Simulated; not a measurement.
# Eu3Ga8Si, PBE: a self-consistent calculation at fixed positions

Program: an electronic-structure code (development build), plane waves with its own PAW datasets. The cell is a crystal's, with a point defect. It was generated, and needn't be a real material.

## Input

Lengths are in Å, energies in eV and positions fractional. Keys for the starting density, mixing and convergence are left out.

```yaml
crystal:
  lattice:
    - [0.006653, 4.309119, -0.076784]
    - [4.332612, 0.006703, -0.058715]
    - [2.341793, 2.384754, -12.864457]
  atoms:
    - { symbol: Eu, position: [0.963558, 0.999422, 0.994638] }
    - { symbol: Ga, position: [0.104003, 0.609287, 0.80933] }
    - { symbol: Ga, position: [0.879692, 0.409133, 0.204053] }
    - { symbol: Ga, position: [0.244989, 0.253635, 0.490979] }
    - { symbol: Ga, position: [0.764724, 0.726606, 0.51295] }
    - { symbol: Ga, position: [0.217102, 0.724972, 0.615011] }
    - { symbol: Ga, position: [0.798983, 0.293732, 0.388144] }
    - { symbol: Ga, position: [0.437447, 0.449157, 0.107899] }
    - { symbol: Ga, position: [0.541674, 0.561159, 0.90079] }
    - { symbol: Eu, position: [0.358318, 0.853516, 0.301156] }
    - { symbol: Eu, position: [0.658831, 0.155594, 0.706647] }
    - { symbol: Si, position: [0.906158, 0.841323, 0.184192] }
kpoints:
  mp_grid: { grid: [4, 4, 2], shift: [0.0, 0.5, 0.0] }
magnetization:
  spin_polarized: false
scf:
  occupations: { method: fermi_dirac }
  lower_state_search: "off"
hamiltonian:
  pseudopotentials: { kind: paw }
  xc: pbe
basis:
  ecutwfc: 420
```

## Result

- Free energy: -57180.5714 eV per cell, -4765.0476 eV per atom (its zero depends on the PAW datasets)
- Energy extrapolated to zero smearing: -57179.3483 eV per cell
- Valence electrons: 159
- k-points at the start of the run: 16
- Spin: not polarised

Electrons near each atom are the smooth valence density's integral over a sphere (radii in Å: Eu 1.40, Ga 1.40, Si 1.40). The spheres may overlap, only waves up to 11 Å⁻¹ are summed, and the values aren't ionic charges.

| Atom | Electrons |
|---|---|
| Eu 1 | 14.88 |
| Ga 2 | 12.20 |
| Ga 3 | 12.93 |
| Ga 4 | 12.13 |
| Ga 5 | 12.14 |
| Ga 6 | 12.25 |
| Ga 7 | 12.27 |
| Ga 8 | 12.09 |
| Ga 9 | 12.15 |
| Eu 10 | 14.94 |
| Eu 11 | 14.71 |
| Si 12 | 4.42 |

Long-wave Fourier components of the smooth valence density, as its integral over the cell times exp(-iG·r), in electrons:

| h k l | d, Å | Re | Im |
|---|---|---|---|
| 0 0 1 | 12.787 | -7.77 | -3.04 |
| 0 0 2 | 6.394 | 2.76 | 0.53 |
| 0 1 1 | 4.290 | -17.8 | 2.93 |
| 1 0 1 | 4.272 | 3.68 | 2.21 |
| 0 0 3 | 4.262 | -5.60 | 3.93 |
| 0 1 0 | 4.252 | -15.4 | 3.39 |
| 1 0 0 | 4.223 | 2.18 | 3.97 |
| 0 1 2 | 3.904 | 4.31 | -0.67 |
| 1 0 2 | 3.900 | 2.23 | 0.35 |
| 0 1 -1 | 3.820 | 3.06 | 0.83 |
| 1 0 -1 | 3.791 | -2.72 | 2.35 |
| 1 0 3 | 3.354 | 4.79 | 3.05 |
| 0 1 3 | 3.350 | 7.12 | -1.79 |
| 0 1 -2 | 3.262 | 5.66 | -0.01 |

This state isn't known to be the ground state.
